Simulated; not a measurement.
# Ni2Si2Yb, PBE: a self-consistent calculation at fixed positions

Program: an electronic-structure code (development build), plane waves with its own PAW datasets. The cell is strained, with displaced atoms. It was generated, and needn't be a real material.

## Input

Lengths are in Å, energies in eV and positions fractional. Keys for the starting density, mixing and convergence are left out.

```yaml
crystal:
  lattice:
    - [-0.057578, 4.119651, -0.033412]
    - [3.904289, -0.057578, -0.000178]
    - [1.923573, 2.071786, -4.957624]
  atoms:
    - { symbol: Ni, position: [0.771301, 0.253426, 0.473923] }
    - { symbol: Ni, position: [0.2016, 0.69764, 0.568708] }
    - { symbol: Si, position: [0.33957, 0.38531, 0.272956] }
    - { symbol: Si, position: [0.693432, 0.626999, 0.744629] }
    - { symbol: Yb, position: [0.01408, 0.004068, 0.99125] }
kpoints:
  mp_grid: { grid: [5, 5, 4], shift: [0.0, 0.5, 0.5] }
magnetization:
  spin_polarized: false
scf:
  occupations: { method: fermi_dirac }
  lower_state_search: "off"
hamiltonian:
  pseudopotentials: { kind: paw }
  xc: pbe
basis:
  ecutwfc: 420
```

## Result

- Free energy: -26748.4457 eV per cell, -5349.6891 eV per atom (its zero depends on the PAW datasets)
- Energy extrapolated to zero smearing: -26748.3492 eV per cell
- Valence electrons: 68
- k-points at the start of the run: 50
- Spin: not polarised

Electrons near each atom are the smooth valence density's integral over a sphere (radii in Å: Ni 1.38, Si 1.40, Yb 1.40). The spheres may overlap, only waves up to 11 Å⁻¹ are summed, and the values aren't ionic charges.

| Atom | Electrons |
|---|---|
| Ni 1 | 17.90 |
| Ni 2 | 18.08 |
| Si 3 | 3.60 |
| Si 4 | 4.06 |
| Yb 5 | 22.03 |

Long-wave Fourier components of the smooth valence density, as its integral over the cell times exp(-iG·r), in electrons:

| h k l | d, Å | Re | Im |
|---|---|---|---|
| 0 0 1 | 4.940 | -10.6 | 5.28 |
| 1 0 1 | 3.823 | 17.8 | -0.22 |
| 1 0 0 | 3.779 | 23.4 | -0.90 |
| 0 1 1 | 3.631 | 12.4 | 0.65 |
| 0 1 0 | 3.630 | 10.6 | -1.15 |
| 1 -1 0 | 2.874 | -8.92 | 0.69 |
| 1 1 1 | 2.793 | -8.76 | -4.06 |
| 1 0 2 | 2.593 | 6.52 | 1.82 |
| 1 0 -1 | 2.552 | 3.61 | -4.90 |
| 0 1 2 | 2.518 | 25.5 | -0.06 |
| 0 1 -1 | 2.517 | 26.2 | 2.04 |
| 1 -1 1 | 2.497 | 38.1 | -4.94 |
| 1 -1 -1 | 2.473 | 36.7 | -0.16 |
| 0 0 2 | 2.470 | 32.7 | -3.67 |

This state isn't known to be the ground state.
